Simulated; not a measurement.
# Mo, a composed functional: a self-consistent calculation at fixed positions

Program: an electronic-structure code (development build), plane waves with its own PAW datasets. The cell is a known structure type with other elements put in, at an estimated volume. It was generated, and needn't be a real material.

## Input

Lengths are in Å, energies in eV and positions fractional. Keys for the starting density, mixing and convergence are left out.

```yaml
crystal:
  lattice:
    - [-1.569598, 1.569598, 1.569598]
    - [1.569598, -1.569598, 1.569598]
    - [1.569598, 1.569598, -1.569598]
  atoms:
    - { symbol: Mo, position: [0.0, 0.0, 0.0] }
kpoints:
  mp_grid: { grid: [5, 5, 5], shift: [0, 0, 0] }
magnetization:
  spin_polarized: false
scf:
  occupations: { method: fermi_dirac, width: 0.0125 }
hamiltonian:
  pseudopotentials: { kind: paw }
  xc:
    exchange: pbe
    correlation: pbe
    exx: { coeff: 0.226, omega: 0.256 }
basis:
  ecutwfc: 420
```

## Result

The hybrid ran on the mesh above. Its free energy and density were then corrected to a 8×8×8 mesh, by adding the change that a PBE run showed between the two meshes.

- Free energy: -4957.7342 eV per cell, -4957.7342 eV per atom (its zero depends on the PAW datasets)
- Valence electrons: 14
- k-points at the start of the run: 10
- Spin: not polarised

Electrons near each atom are the smooth valence density's integral over a sphere (radii in Å: Mo 1.40). The spheres may overlap, only waves up to 11 Å⁻¹ are summed, and the values aren't ionic charges.

| Atom | Electrons |
|---|---|
| Mo 1 | 12.87 |

Long-wave Fourier components of the smooth valence density, as its integral over the cell times exp(-iG·r), in electrons:

| h k l | d, Å | Re | Im |
|---|---|---|---|
| 0 0 1 | 2.220 | 5.13 | 0.00 |
| 0 1 0 | 2.220 | 5.13 | 0.00 |
| 0 1 -1 | 2.220 | 5.13 | 0.00 |
| 1 0 0 | 2.220 | 5.13 | 0.00 |
| 1 0 -1 | 2.220 | 5.13 | 0.00 |
| 1 -1 0 | 2.220 | 5.13 | 0.00 |
| 1 1 -1 | 1.570 | 2.45 | 0.00 |
| 1 -1 1 | 1.570 | 2.45 | 0.00 |
| 1 -1 -1 | 1.570 | 2.45 | 0.00 |
| 0 1 1 | 1.282 | 1.28 | 0.00 |
| 0 1 -2 | 1.282 | 1.28 | 0.00 |
| 0 2 -1 | 1.282 | 1.28 | 0.00 |
| 1 0 1 | 1.282 | 1.28 | 0.00 |
| 1 0 -2 | 1.282 | 1.28 | 0.00 |

This state isn't known to be the ground state.
